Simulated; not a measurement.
# Zr2Ge2O8, a composed functional: a self-consistent calculation at fixed positions

Program: an electronic-structure code (development build), plane waves with its own PAW datasets. The cell is a known structure type with other elements put in, at an estimated volume. It was generated, and needn't be a real material.

## Input

Lengths are in Å, energies in eV and positions fractional. Keys for the starting density, mixing and convergence are left out.

```yaml
crystal:
  lattice:
    - [-3.306172, 3.306172, 2.999675]
    - [3.306172, -3.306172, 2.999675]
    - [3.306172, 3.306172, -2.999675]
  atoms:
    - { symbol: Zr, position: [0.875, 0.125, 0.75] }
    - { symbol: Zr, position: [0.125, 0.875, 0.25] }
    - { symbol: Ge, position: [0.375, 0.625, 0.75] }
    - { symbol: Ge, position: [0.625, 0.375, 0.25] }
    - { symbol: O, position: [0.2603, 0.1948, 0.0655] }
    - { symbol: O, position: [0.1948, 0.6293, 0.9345] }
    - { symbol: O, position: [0.6293, 0.1948, 0.4345] }
    - { symbol: O, position: [0.1948, 0.2603, 0.5655] }
    - { symbol: O, position: [0.7397, 0.8052, 0.9345] }
    - { symbol: O, position: [0.8052, 0.7397, 0.4345] }
    - { symbol: O, position: [0.3707, 0.8052, 0.5655] }
    - { symbol: O, position: [0.8052, 0.3707, 0.0655] }
kpoints:
  mp_grid: { grid: [4, 4, 4], shift: [0.0, 0.0, 0.0] }
magnetization:
  spin_polarized: false
scf:
  occupations: { method: fermi_dirac }
  lower_state_search: "off"
hamiltonian:
  pseudopotentials: { kind: paw }
  xc: { exchange: slater, correlation: lyp }
basis:
  ecutwfc: 420
```

## Result

- Free energy: -20818.3546 eV per cell, -1734.8629 eV per atom (its zero depends on the PAW datasets)
- Energy extrapolated to zero smearing: -20818.3546 eV per cell
- Valence electrons: 100
- k-points at the start of the run: 13
- Spin: not polarised

Electrons near each atom are the smooth valence density's integral over a sphere (radii in Å: Zr 1.40, Ge 1.40, O 0.95). The spheres may overlap, only waves up to 11 Å⁻¹ are summed, and the values aren't ionic charges.

| Atom | Electrons |
|---|---|
| Zr 1 | 10.23 |
| Zr 2 | 10.23 |
| Ge 3 | 16.92 |
| Ge 4 | 16.92 |
| O 5 | 5.88 |
| O 6 | 5.88 |
| O 7 | 5.88 |
| O 8 | 5.88 |
| O 9 | 5.88 |
| O 10 | 5.88 |
| O 11 | 5.88 |
| O 12 | 5.88 |

Long-wave Fourier components of the smooth valence density, as the integral over the cell of the density times exp(-iG·r), in electrons:

| h k l | d, Å | Re | Im |
|---|---|---|---|
| 0 1 0 | 4.443 | -5.16 | 0.00 |
| 0 1 -1 | 4.443 | 5.16 | 0.00 |
| 1 0 0 | 4.443 | -5.16 | 0.00 |
| 1 0 -1 | 4.443 | -5.16 | 0.00 |
| 1 -1 1 | 3.306 | -38.8 | 0.00 |
| 1 -1 -1 | 3.306 | 38.8 | 0.00 |
| 0 1 1 | 2.652 | -15.5 | 0.00 |
| 0 1 -2 | 2.652 | 15.5 | 0.00 |
| 1 0 1 | 2.652 | 15.5 | 0.00 |
| 1 0 -2 | 2.652 | 15.5 | 0.00 |
| 1 -2 0 | 2.652 | 15.5 | 0.00 |
| 1 -2 1 | 2.652 | 15.5 | 0.00 |
| 2 -1 0 | 2.652 | 15.5 | 0.00 |
| 2 -1 -1 | 2.652 | -15.5 | 0.00 |

This state isn't known to be the ground state.
